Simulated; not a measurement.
# La2O4, PBE: a self-consistent calculation at fixed positions

Program: an electronic-structure code (development build), plane waves with its own PAW datasets. The cell is a known structure type with other elements put in, at an estimated volume. It was generated, and needn't be a real material.

## Input

Lengths are in Å, energies in eV and positions fractional. Keys for the starting density, mixing and convergence are left out.

```yaml
crystal:
  lattice:
    - [5.481733, 0.0, 0.0]
    - [0.0, 5.481733, 0.0]
    - [0.0, 0.0, 3.540656]
  atoms:
    - { symbol: La, position: [0.0, 0.0, 0.0] }
    - { symbol: La, position: [0.5, 0.5, 0.5] }
    - { symbol: O, position: [0.3052, 0.3052, 0.0] }
    - { symbol: O, position: [0.1948, 0.8052, 0.5] }
    - { symbol: O, position: [0.6948, 0.6948, 0.0] }
    - { symbol: O, position: [0.8052, 0.1948, 0.5] }
kpoints:
  mp_grid: { grid: [4, 4, 5], shift: [0.5, 0.5, 0.5] }
magnetization:
  spin_polarized: false
scf:
  occupations: { method: fermi_dirac }
  lower_state_search: "off"
hamiltonian:
  pseudopotentials: { kind: paw }
  xc: pbe
basis:
  ecutwfc: 420
```

## Result

- Free energy: -14774.5019 eV per cell, -2462.4170 eV per atom (its zero depends on the PAW datasets)
- Energy extrapolated to zero smearing: -14774.3627 eV per cell
- Valence electrons: 46
- k-points at the start of the run: 9
- Spin: not polarised

Electrons near each atom are the smooth valence density's integral over a sphere (radii in Å: La 1.40, O 0.95). The spheres may overlap, only waves up to 11 Å⁻¹ are summed, and the values aren't ionic charges.

| Atom | Electrons |
|---|---|
| La 1 | 8.40 |
| La 2 | 8.40 |
| O 3 | 5.58 |
| O 4 | 5.58 |
| O 5 | 5.58 |
| O 6 | 5.58 |

Long-wave Fourier components of the smooth valence density, as its integral over the cell times exp(-iG·r), in electrons:

| h k l | d, Å | Re | Im |
|---|---|---|---|
| 1 1 0 | 3.876 | 13.9 | 0.00 |
| 1 -1 0 | 3.876 | 13.9 | 0.00 |
| 0 1 1 | 2.974 | 1.91 | 0.00 |
| 0 1 -1 | 2.974 | 1.91 | 0.00 |
| 1 0 1 | 2.974 | 1.91 | 0.00 |
| 1 0 -1 | 2.974 | 1.91 | 0.00 |
| 0 2 0 | 2.741 | -5.91 | 0.00 |
| 2 0 0 | 2.741 | -5.91 | 0.00 |
| 1 1 1 | 2.614 | -14.4 | 0.00 |
| 1 1 -1 | 2.614 | -14.4 | 0.00 |
| 1 -1 1 | 2.614 | 14.4 | 0.00 |
| 1 -1 -1 | 2.614 | 14.4 | 0.00 |
| 1 2 0 | 2.451 | 9.23 | 0.00 |
| 1 -2 0 | 2.451 | -9.23 | 0.00 |

This state isn't known to be the ground state.
